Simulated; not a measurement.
# Ni2As2, PBE: a self-consistent calculation at fixed positions

Program: an electronic-structure code (development build), plane waves with its own PAW datasets. The cell is a known structure type with other elements put in, at an estimated volume. It was generated, and needn't be a real material.

## Input

Lengths are in Å, energies in eV and positions fractional. Keys for the starting density, mixing and convergence are left out.

```yaml
crystal:
  lattice:
    - [2.5000925, 2.5000925, 0.0]
    - [-2.5000925, 2.5000925, 0.0]
    - [0.0, 0.0, 5.00018499]
  atoms:
    - { symbol: Ni, position: [0.0, 0.0, 0.0], spin: 3.0 }
    - { symbol: Ni, position: [0.5, 0.5, 0.5], spin: 3.0 }
    - { symbol: As, position: [0.0, 0.0, 0.5] }
    - { symbol: As, position: [0.5, 0.5, 0.0] }
kpoints:
  mp_grid: { grid: [5, 5, 4], shift: [0.0, 0.0, 0.0] }
magnetization:
  spin_polarized: true
scf:
  occupations: { method: fermi_dirac, width: 0.0827 }
hamiltonian:
  pseudopotentials: { kind: paw }
  xc: pbe
basis:
  ecutwfc: 420
```

## Result

- Free energy: -21391.7963 eV per cell, -5347.9491 eV per atom (its zero depends on the PAW datasets)
- Energy extrapolated to zero smearing: -21391.7609 eV per cell
- Valence electrons: 66
- k-points at the start of the run: 18
- Spin: collinear, with every site's spin moment under 0.01 μB

Electrons near each atom are the smooth valence density's integral over a sphere (radii in Å: Ni 1.38, As 1.40). The spheres may overlap, only waves up to 11 Å⁻¹ are summed, and the values aren't ionic charges.

| Atom | Electrons |
|---|---|
| Ni 1 | 17.71 |
| Ni 2 | 17.71 |
| As 3 | 14.11 |
| As 4 | 14.11 |

Long-wave Fourier components of the smooth valence density, as the integral over the cell of the density times exp(-iG·r), in electrons:

| h k l | d, Å | Re | Im |
|---|---|---|---|
| 0 1 1 | 2.887 | 7.19 | 0.00 |
| 0 1 -1 | 2.887 | 7.19 | 0.00 |
| 1 0 1 | 2.887 | 7.19 | 0.00 |
| 1 0 -1 | 2.887 | 7.19 | 0.00 |
| 1 1 0 | 2.500 | 42.1 | 0.00 |
| 1 -1 0 | 2.500 | 42.1 | 0.00 |
| 0 0 2 | 2.500 | 42.0 | 0.00 |
| 0 2 0 | 1.768 | 31.3 | 0.00 |
| 2 0 0 | 1.768 | 31.3 | 0.00 |
| 1 1 2 | 1.768 | 31.3 | 0.00 |
| 1 1 -2 | 1.768 | 31.3 | 0.00 |
| 1 -1 2 | 1.768 | 31.3 | 0.00 |
| 1 -1 -2 | 1.768 | 31.3 | 0.00 |
| 1 2 1 | 1.508 | 5.51 | 0.00 |

This state isn't known to be the ground state.
